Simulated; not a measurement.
# PbNiF5Sb, r2SCAN: a self-consistent calculation at fixed positions

Program: an electronic-structure code (development build), plane waves with its own PAW datasets. The cell is a crystal's, with a point defect. It was generated, and needn't be a real material.

## Input

Lengths are in Å, energies in eV and positions fractional. Keys for the starting density, mixing and convergence are left out.

```yaml
crystal:
  lattice:
    - [2.641801, 4.60679, 0.010304]
    - [-2.644645, 4.608432, -0.008958]
    - [0.018202, -3.071041, 4.789561]
  atoms:
    - { symbol: Pb, position: [0.499702, 0.521982, 0.536946] }
    - { symbol: Ni, position: [0.996107, 0.981313, 0.979278] }
    - { symbol: F, position: [0.28271, 0.596861, 0.79921] }
    - { symbol: F, position: [0.934615, 0.239787, 0.747691] }
    - { symbol: F, position: [0.62496, 0.832266, 0.721373] }
    - { symbol: F, position: [0.736237, 0.399493, 0.234778] }
    - { symbol: Sb, position: [0.145979, 0.703902, 0.199835] }
    - { symbol: F, position: [0.373564, 0.042605, 0.149719] }
kpoints:
  mp_grid: { grid: [4, 4, 4], shift: [0.5, 0.0, 0.0] }
magnetization:
  spin_polarized: false
scf:
  occupations: { method: fermi_dirac }
  lower_state_search: "off"
hamiltonian:
  pseudopotentials: { kind: paw }
  xc: r2scan
total_charge: 1
basis:
  ecutwfc: 500
```

## Result

- Free energy: -28311.7362 eV per cell, -3538.9670 eV per atom (its zero depends on the PAW datasets)
- Energy extrapolated to zero smearing: -28311.6735 eV per cell
- Valence electrons: 81
- k-points at the start of the run: 32
- Spin: not polarised

Electrons near each atom are the smooth valence density's integral over a sphere (radii in Å: Pb 1.40, Ni 1.38, F 0.96, Sb 1.40). The spheres may overlap, only waves up to 11 Å⁻¹ are summed, and the values aren't ionic charges.

| Atom | Electrons |
|---|---|
| Pb 1 | 12.94 |
| Ni 2 | 18.15 |
| F 3 | 6.75 |
| F 4 | 6.68 |
| F 5 | 6.90 |
| F 6 | 6.66 |
| Sb 7 | 13.57 |
| F 8 | 6.66 |

Long-wave Fourier components of the smooth valence density, as its integral over the cell times exp(-iG·r), in electrons:

| h k l | d, Å | Re | Im |
|---|---|---|---|
| 0 0 1 | 4.790 | 14.3 | 0.46 |
| 1 1 -1 | 4.387 | 2.86 | 6.12 |
| 1 0 0 | 4.375 | 7.38 | -5.94 |
| 0 1 0 | 4.362 | 1.72 | 11.2 |
| 1 1 0 | 3.879 | 29.9 | -1.09 |
| 0 1 -1 | 3.877 | 21.9 | 1.20 |
| 1 0 -1 | 3.853 | 29.6 | -4.65 |
| 1 0 1 | 2.837 | 14.6 | -6.76 |
| 1 1 -2 | 2.833 | 15.0 | -1.70 |
| 0 1 1 | 2.820 | 20.8 | 3.54 |
| 1 2 -1 | 2.657 | 1.44 | -3.29 |
| 2 1 -1 | 2.655 | 5.08 | 5.11 |
| 1 -1 0 | 2.643 | 4.26 | 2.42 |
| 0 1 -2 | 2.442 | 8.95 | -1.37 |

This state isn't known to be the ground state.
